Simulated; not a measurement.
# Pd2Cl4, r2SCAN: a self-consistent calculation at fixed positions

Program: an electronic-structure code (development build), plane waves with its own PAW datasets. The cell matches entry 1010447 of the Crystallography Open Database, at 0.979 times its volume per atom.

## Input

Lengths are in Å, energies in eV and positions fractional. Keys for the starting density, mixing and convergence are left out.

```yaml
crystal:
  lattice:
    - [3.783457, 0.0, 0.0]
    - [0.0, 3.316731, 0.0]
    - [0.0, 0.0, 10.923366]
  atoms:
    - { symbol: Pd, position: [0.0, 0.5, 0.0] }
    - { symbol: Pd, position: [0.5, 0.0, 0.5] }
    - { symbol: Cl, position: [0.173, 0.0, 0.132] }
    - { symbol: Cl, position: [0.327, 0.5, 0.632] }
    - { symbol: Cl, position: [0.673, 0.5, 0.368] }
    - { symbol: Cl, position: [0.827, 0.0, 0.868] }
kpoints:
  mp_grid: { grid: [5, 5, 2], shift: [0.0, 0.5, 0.5] }
magnetization:
  spin_polarized: false
scf:
  occupations: { method: cold, width: 0.073 }
  lower_state_search: "off"
hamiltonian:
  pseudopotentials: { kind: paw }
  xc: r2scan
basis:
  ecutwfc: 500
```

## Result

- Free energy: -18309.3584 eV per cell, -3051.5597 eV per atom (its zero depends on the PAW datasets)
- Energy extrapolated to zero smearing: -18309.3584 eV per cell
- Valence electrons: 64
- k-points at the start of the run: 9
- Spin: not polarised

Electrons near each atom are the smooth valence density's integral over a sphere (radii in Å: Pd 1.40, Cl 1.28). The spheres may overlap, only waves up to 11 Å⁻¹ are summed, and the values aren't ionic charges.

| Atom | Electrons |
|---|---|
| Pd 1 | 17.45 |
| Pd 2 | 17.45 |
| Cl 3 | 6.29 |
| Cl 4 | 6.29 |
| Cl 5 | 6.29 |
| Cl 6 | 6.29 |

Long-wave Fourier components of the smooth valence density, as its integral over the cell times exp(-iG·r), in electrons:

| h k l | d, Å | Re | Im |
|---|---|---|---|
| 0 0 2 | 5.462 | 29.0 | 0.00 |
| 1 0 1 | 3.575 | 31.2 | 0.00 |
| 1 0 -1 | 3.575 | 31.2 | 0.00 |
| 0 1 1 | 3.174 | -14.1 | 0.00 |
| 0 1 -1 | 3.174 | -14.1 | 0.00 |
| 1 0 2 | 3.110 | -12.5 | 0.00 |
| 1 0 -2 | 3.110 | 12.5 | 0.00 |
| 0 0 4 | 2.731 | 9.69 | 0.00 |
| 1 0 3 | 2.623 | 16.5 | 0.00 |
| 1 0 -3 | 2.623 | 16.5 | 0.00 |
| 1 1 0 | 2.494 | -14.9 | 0.00 |
| 1 -1 0 | 2.494 | -14.9 | 0.00 |
| 0 1 3 | 2.452 | -27.2 | 0.00 |
| 0 1 -3 | 2.452 | -27.2 | 0.00 |

This state isn't known to be the ground state.
